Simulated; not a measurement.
# Mg2Sr2Zn, r2SCAN: a self-consistent calculation at fixed positions

Program: an electronic-structure code (development build), plane waves with its own PAW datasets. The cell is a crystal's, with a point defect. It was generated, and needn't be a real material.

## Input

Lengths are in Å, energies in eV and positions fractional. Keys for the starting density, mixing and convergence are left out.

```yaml
crystal:
  lattice:
    - [4.25028, 0.223504, -4.119378]
    - [0.174134, 4.106569, -0.04937]
    - [4.225858, 0.124764, 4.094956]
  atoms:
    - { symbol: Mg, position: [0.991279, 0.00018, 0.999905] }
    - { symbol: Mg, position: [0.499621, 0.997873, 0.504938] }
    - { symbol: Sr, position: [0.995234, 0.503152, 0.500681] }
    - { symbol: Sr, position: [0.505926, 0.502717, 0.997609] }
    - { symbol: Zn, position: [0.700676, 0.92638, 0.231789] }
kpoints:
  mp_grid: { grid: [3, 5, 3], shift: [0.5, 0.5, 0.5] }
magnetization:
  spin_polarized: false
scf:
  occupations: { method: fermi_dirac }
  lower_state_search: "off"
hamiltonian:
  pseudopotentials: { kind: paw }
  xc: r2scan
basis:
  ecutwfc: 500
```

## Result

- Free energy: -14285.9532 eV per cell, -2857.1906 eV per atom (its zero depends on the PAW datasets)
- Energy extrapolated to zero smearing: -14285.9025 eV per cell
- Valence electrons: 52
- k-points at the start of the run: 23
- Spin: not polarised

Electrons near each atom are the smooth valence density's integral over a sphere (radii in Å: Mg 1.40, Sr 1.40, Zn 1.40). The spheres may overlap, only waves up to 11 Å⁻¹ are summed, and the values aren't ionic charges.

| Atom | Electrons |
|---|---|
| Mg 1 | 9.05 |
| Mg 2 | 9.29 |
| Sr 3 | 8.05 |
| Sr 4 | 8.12 |
| Zn 5 | 11.77 |

Long-wave Fourier components of the smooth valence density, as its integral over the cell times exp(-iG·r), in electrons:

| h k l | d, Å | Re | Im |
|---|---|---|---|
| 1 0 0 | 5.903 | -3.36 | 11.4 |
| 0 0 1 | 5.878 | 1.27 | -10.4 |
| 1 0 1 | 4.227 | 12.6 | 4.29 |
| 1 0 -1 | 4.106 | -6.10 | -1.14 |
| 0 1 0 | 4.095 | 12.5 | 4.72 |
| 1 1 0 | 3.490 | -6.46 | 6.48 |
| 0 1 1 | 3.426 | 4.98 | -7.59 |
| 0 1 -1 | 3.297 | -3.04 | 8.08 |
| 1 -1 0 | 3.252 | 1.34 | 8.86 |
| 1 1 1 | 3.072 | 29.0 | 6.81 |
| 2 0 0 | 2.952 | 16.2 | -4.08 |
| 0 0 2 | 2.939 | 14.9 | -2.17 |
| 1 1 -1 | 2.935 | 16.3 | -4.63 |
| 1 -1 -1 | 2.866 | 14.6 | 2.72 |

This state isn't known to be the ground state.
